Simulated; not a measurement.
# Cd2Pd6O8, PBE: a self-consistent calculation at fixed positions

Program: an electronic-structure code (development build), plane waves with its own PAW datasets. The cell is strained, with displaced atoms. It was generated, and needn't be a real material.

## Input

Lengths are in Å, energies in eV and positions fractional. Keys for the starting density, mixing and convergence are left out.

```yaml
crystal:
  lattice:
    - [6.105868, -0.024561, 0.105338]
    - [-0.024561, 5.776888, -0.108683]
    - [0.105338, -0.108683, 5.657947]
  atoms:
    - { symbol: Cd, position: [0.005658, 0.017501, 0.018137] }
    - { symbol: Cd, position: [0.49547, 0.485459, 0.514471] }
    - { symbol: Pd, position: [0.269169, 0.990432, 0.49674] }
    - { symbol: Pd, position: [0.52415, 0.786263, 0.002069] }
    - { symbol: Pd, position: [0.756641, 0.00359, 0.532553] }
    - { symbol: Pd, position: [0.511297, 0.250982, 0.025902] }
    - { symbol: Pd, position: [0.987788, 0.499719, 0.776059] }
    - { symbol: Pd, position: [0.989099, 0.499083, 0.270934] }
    - { symbol: O, position: [0.219519, 0.222989, 0.203161] }
    - { symbol: O, position: [0.25199, 0.729364, 0.758209] }
    - { symbol: O, position: [0.74816, 0.758906, 0.295636] }
    - { symbol: O, position: [0.727943, 0.258383, 0.747662] }
    - { symbol: O, position: [0.754705, 0.725139, 0.726282] }
    - { symbol: O, position: [0.764268, 0.222544, 0.246723] }
    - { symbol: O, position: [0.224404, 0.214314, 0.726062] }
    - { symbol: O, position: [0.234881, 0.755196, 0.232023] }
kpoints:
  mp_grid: { grid: [3, 3, 3], shift: [0.0, 0.0, 0.5] }
magnetization:
  spin_polarized: false
scf:
  occupations: { method: fermi_dirac }
  lower_state_search: "off"
hamiltonian:
  pseudopotentials: { kind: paw }
  xc: pbe
basis:
  ecutwfc: 420
```

## Result

- Free energy: -62871.6250 eV per cell, -3929.4766 eV per atom (its zero depends on the PAW datasets)
- Energy extrapolated to zero smearing: -62871.5423 eV per cell
- Valence electrons: 196
- k-points at the start of the run: 14
- Spin: not polarised

Electrons near each atom are the smooth valence density's integral over a sphere (radii in Å: Cd 1.40, Pd 1.40, O 0.95). The spheres may overlap, only waves up to 11 Å⁻¹ are summed, and the values aren't ionic charges.

| Atom | Electrons |
|---|---|
| Cd 1 | 18.75 |
| Cd 2 | 18.51 |
| Pd 3 | 17.71 |
| Pd 4 | 17.22 |
| Pd 5 | 17.89 |
| Pd 6 | 17.43 |
| Pd 7 | 17.41 |
| Pd 8 | 17.31 |
| O 9 | 5.63 |
| O 10 | 5.54 |
| O 11 | 5.62 |
| O 12 | 5.69 |
| O 13 | 5.65 |
| O 14 | 5.62 |
| O 15 | 5.65 |
| O 16 | 5.59 |

Long-wave Fourier components of the smooth valence density, as its integral over the cell times exp(-iG·r), in electrons:

| h k l | d, Å | Re | Im |
|---|---|---|---|
| 1 0 0 | 6.103 | 1.13 | 4.87 |
| 0 1 0 | 5.774 | 5.11 | -3.25 |
| 0 0 1 | 5.652 | -0.02 | -0.03 |
| 1 0 1 | 4.223 | 2.64 | -2.83 |
| 1 -1 0 | 4.209 | -0.42 | -1.93 |
| 1 1 0 | 4.179 | 0.00 | -4.03 |
| 0 1 -1 | 4.117 | 8.41 | 0.28 |
| 1 0 -1 | 4.075 | 8.46 | 1.88 |
| 0 1 1 | 3.965 | 4.38 | -6.33 |
| 1 -1 1 | 3.464 | -4.30 | 2.39 |
| 1 1 -1 | 3.365 | -1.41 | -2.61 |
| 1 1 1 | 3.356 | -2.58 | -3.37 |
| 1 -1 -1 | 3.295 | -0.42 | 2.13 |
| 2 0 0 | 3.051 | 15.7 | -2.35 |

This state isn't known to be the ground state.
